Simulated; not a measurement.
# CaAu2Ge2, PBEsol: a self-consistent calculation at fixed positions

Program: an electronic-structure code (development build), plane waves with its own PAW datasets. The cell is strained, with displaced atoms. It was generated, and needn't be a real material.

## Input

Lengths are in Å, energies in eV and positions fractional. Keys for the starting density, mixing and convergence are left out.

```yaml
crystal:
  lattice:
    - [-0.00557, 4.440807, 0.006154]
    - [4.440297, -0.00557, 0.004117]
    - [2.212609, 2.210513, -5.115858]
  atoms:
    - { symbol: Ca, position: [0.000444, 0.983501, 0.972235] }
    - { symbol: Au, position: [0.707627, 0.24124, 0.472215] }
    - { symbol: Au, position: [0.221709, 0.749444, 0.532372] }
    - { symbol: Ge, position: [0.407441, 0.371637, 0.237915] }
    - { symbol: Ge, position: [0.628763, 0.611556, 0.744447] }
kpoints:
  mp_grid: { grid: [5, 5, 4], shift: [0.0, 0.0, 0.0] }
magnetization:
  spin_polarized: false
scf:
  occupations: { method: gaussian, width: 0.2388 }
  lower_state_search: "off"
hamiltonian:
  pseudopotentials: { kind: paw }
  xc: pbesol
basis:
  ecutwfc: 420
```

## Result

- Free energy: -36316.5347 eV per cell, -7263.3069 eV per atom (its zero depends on the PAW datasets)
- Energy extrapolated to zero smearing: -36316.5049 eV per cell
- Valence electrons: 76
- k-points at the start of the run: 51
- Spin: not polarised

Electrons near each atom are the smooth valence density's integral over a sphere (radii in Å: Ca 1.40, Au 1.40, Ge 1.40). The spheres may overlap, only waves up to 11 Å⁻¹ are summed, and the values aren't ionic charges.

| Atom | Electrons |
|---|---|
| Ca 1 | 8.39 |
| Au 2 | 18.11 |
| Au 3 | 18.03 |
| Ge 4 | 13.30 |
| Ge 5 | 13.18 |

Long-wave Fourier components of the smooth valence density, as its integral over the cell times exp(-iG·r), in electrons:

| h k l | d, Å | Re | Im |
|---|---|---|---|
| 0 0 1 | 5.121 | -23.1 | 1.84 |
| 1 0 0 | 4.078 | -11.4 | 1.63 |
| 0 1 0 | 4.077 | -8.71 | -0.11 |
| 0 1 1 | 4.071 | -15.1 | 0.13 |
| 1 0 1 | 4.070 | -1.29 | 3.42 |
| 1 -1 0 | 3.144 | 1.34 | -8.61 |
| 1 1 1 | 3.136 | 2.39 | -4.07 |
| 1 0 -1 | 2.710 | 13.1 | -3.53 |
| 0 1 -1 | 2.709 | 20.7 | -0.25 |
| 0 1 2 | 2.704 | 25.4 | 4.28 |
| 1 0 2 | 2.703 | 9.60 | 0.01 |
| 1 -1 -1 | 2.680 | 26.4 | 2.58 |
| 1 -1 1 | 2.679 | 24.5 | 4.11 |
| 1 1 0 | 2.678 | 27.4 | 5.60 |

This state isn't known to be the ground state.
